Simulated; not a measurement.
# Tl8S8, a composed functional: a self-consistent calculation at fixed positions

Program: an electronic-structure code (development build), plane waves with its own PAW datasets. The cell is a slab in vacuum. It was generated, and needn't be a real material.

## Input

Lengths are in Å, energies in eV and positions fractional. Keys for the starting density, mixing and convergence are left out.

```yaml
crystal:
  lattice:
    - [6.221511, 0.0, 0.0]
    - [-3.023203, 5.739099, 0.0]
    - [0.0, 0.0, 26.23871728]
  atoms:
    - { symbol: Tl, position: [0.663124, 0.161818, 0.32955297] }
    - { symbol: Tl, position: [0.125836, 0.636201, 0.53766496] }
    - { symbol: Tl, position: [0.173841, 0.665041, 0.32394876] }
    - { symbol: Tl, position: [0.605335, 0.113836, 0.53793059] }
    - { symbol: Tl, position: [0.890593, 0.897973, 0.42989137] }
    - { symbol: Tl, position: [0.362811, 0.359704, 0.63692788] }
    - { symbol: Tl, position: [0.376339, 0.383354, 0.43059082] }
    - { symbol: Tl, position: [0.843233, 0.858971, 0.64104436] }
    - { symbol: S, position: [0.409511, 0.910409, 0.40318471] }
    - { symbol: S, position: [0.846861, 0.350072, 0.6124015] }
    - { symbol: S, position: [0.092216, 0.239822, 0.32502596] }
    - { symbol: S, position: [0.542981, 0.693603, 0.53967015] }
    - { symbol: S, position: [0.870505, 0.379967, 0.46204785] }
    - { symbol: S, position: [0.344018, 0.842722, 0.67605124] }
    - { symbol: S, position: [0.743463, 0.597249, 0.33000403] }
    - { symbol: S, position: [0.184269, 0.051394, 0.53789868] }
kpoints:
  mp_grid: { grid: [3, 3, 1], shift: [0.5, 0.5, 0.0] }
magnetization:
  spin_polarized: false
scf:
  occupations: { method: cold, width: 0.0904 }
  lower_state_search: "off"
hamiltonian:
  pseudopotentials: { kind: paw }
  xc: { exchange: r2scan, correlation: pbesol }
efield:
  axis: 3
  dipole_correction: true
basis:
  ecutwfc: 500
```

## Result

- Free energy: -99053.3694 eV per cell, -6190.8356 eV per atom (its zero depends on the PAW datasets)
- Energy extrapolated to zero smearing: -99053.3642 eV per cell
- Valence electrons: 152
- k-points at the start of the run: 5
- Spin: not polarised

Electrons near each atom are the smooth valence density's integral over a sphere (radii in Å: Tl 1.40, S 1.32). The spheres may overlap, only waves up to 11 Å⁻¹ are summed, and the values aren't ionic charges.

| Atom | Electrons |
|---|---|
| Tl 1 | 11.26 |
| Tl 2 | 11.31 |
| Tl 3 | 11.27 |
| Tl 4 | 11.34 |
| Tl 5 | 11.17 |
| Tl 6 | 11.14 |
| Tl 7 | 11.17 |
| Tl 8 | 11.12 |
| S 9 | 5.28 |
| S 10 | 5.24 |
| S 11 | 5.26 |
| S 12 | 5.33 |
| S 13 | 5.25 |
| S 14 | 4.98 |
| S 15 | 5.24 |
| S 16 | 5.33 |

Long-wave Fourier components of the smooth valence density, as its integral over the cell times exp(-iG·r), in electrons:

| h k l | d, Å | Re | Im |
|---|---|---|---|
| 0 0 1 | 26.239 | -112 | -11.2 |
| 0 0 2 | 13.119 | 27.8 | 5.63 |
| 0 0 3 | 8.746 | 28.3 | 10.5 |
| 0 0 4 | 6.560 | -24.9 | -16.3 |
| 0 1 0 | 5.739 | 1.46 | 0.88 |
| 0 1 1 | 5.607 | -5.17 | 3.18 |
| 0 1 -1 | 5.607 | 1.84 | -2.70 |
| 1 0 0 | 5.505 | -1.50 | -1.49 |
| 1 -1 0 | 5.435 | -7.27 | 1.17 |
| 1 0 1 | 5.387 | 3.46 | -3.33 |
| 1 0 -1 | 5.387 | -0.19 | 4.61 |
| 1 -1 1 | 5.322 | 3.89 | 12.6 |
| 1 -1 -1 | 5.322 | 2.83 | -13.2 |
| 0 1 2 | 5.258 | 4.49 | -2.74 |

This state isn't known to be the ground state.
